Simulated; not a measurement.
# Mn2VGa, PBE: a self-consistent calculation at fixed positions

Program: an electronic-structure code (development build), plane waves with its own PAW datasets. The cell is disordered. It was generated, and needn't be a real material.

## Input

Lengths are in Å, energies in eV and positions fractional. Keys for the starting density, mixing and convergence are left out.

```yaml
crystal:
  lattice:
    - [3.420829, -0.369898, -0.138779]
    - [0.378188, 4.09884, 0.13467]
    - [-0.20819, -0.015579, 4.287932]
  atoms:
    - { symbol: Mn, position: [0.467739, 0.367502, 0.528884] }
    - { symbol: Mn, position: [0.933874, 0.363576, 0.117611] }
    - { symbol: V, position: [0.726186, 0.866378, 0.81064] }
    - { symbol: Ga, position: [0.152478, 0.864846, 0.371083] }
kpoints:
  mp_grid: { grid: [5, 5, 4], shift: [0.0, 0.0, 0.0] }
magnetization:
  spin_polarized: false
scf:
  occupations: { method: tetrahedron }
  lower_state_search: "off"
hamiltonian:
  pseudopotentials: { kind: paw }
  xc: pbe
basis:
  ecutwfc: 420
```

## Result

- Free energy: -14490.4052 eV per cell, -3622.6013 eV per atom (its zero depends on the PAW datasets)
- Valence electrons: 56
- k-points at the start of the run: 51
- Spin: not polarised

Electrons near each atom are the smooth valence density's integral over a sphere (radii in Å: Mn 1.40, V 1.40, Ga 1.40). The spheres may overlap, only waves up to 11 Å⁻¹ are summed, and the values aren't ionic charges.

| Atom | Electrons |
|---|---|
| Mn 1 | 14.69 |
| Mn 2 | 14.65 |
| V 3 | 12.23 |
| Ga 4 | 12.53 |

Long-wave Fourier components of the smooth valence density, as the integral over the cell of the density times exp(-iG·r), in electrons:

| h k l | d, Å | Re | Im |
|---|---|---|---|
| 0 0 1 | 4.275 | -6.57 | -4.34 |
| 0 1 0 | 4.117 | -2.56 | -2.89 |
| 1 0 0 | 3.430 | 3.52 | 3.30 |
| 0 1 1 | 3.000 | -4.95 | 3.48 |
| 0 1 -1 | 2.932 | 4.40 | -4.72 |
| 1 0 -1 | 2.798 | 21.8 | 25.4 |
| 1 -1 0 | 2.655 | 1.91 | -3.98 |
| 1 1 0 | 2.616 | 4.18 | 2.28 |
| 1 0 1 | 2.568 | 2.88 | 0.12 |
| 1 -1 -1 | 2.344 | -2.91 | 3.05 |
| 1 1 -1 | 2.285 | -2.64 | -3.06 |
| 1 1 1 | 2.181 | -23.0 | -18.5 |
| 1 -1 1 | 2.176 | -15.6 | 24.9 |
| 0 0 2 | 2.138 | 3.34 | 0.78 |

This state isn't known to be the ground state. Spin polarisation was switched off, and a magnetic state may lie much lower.
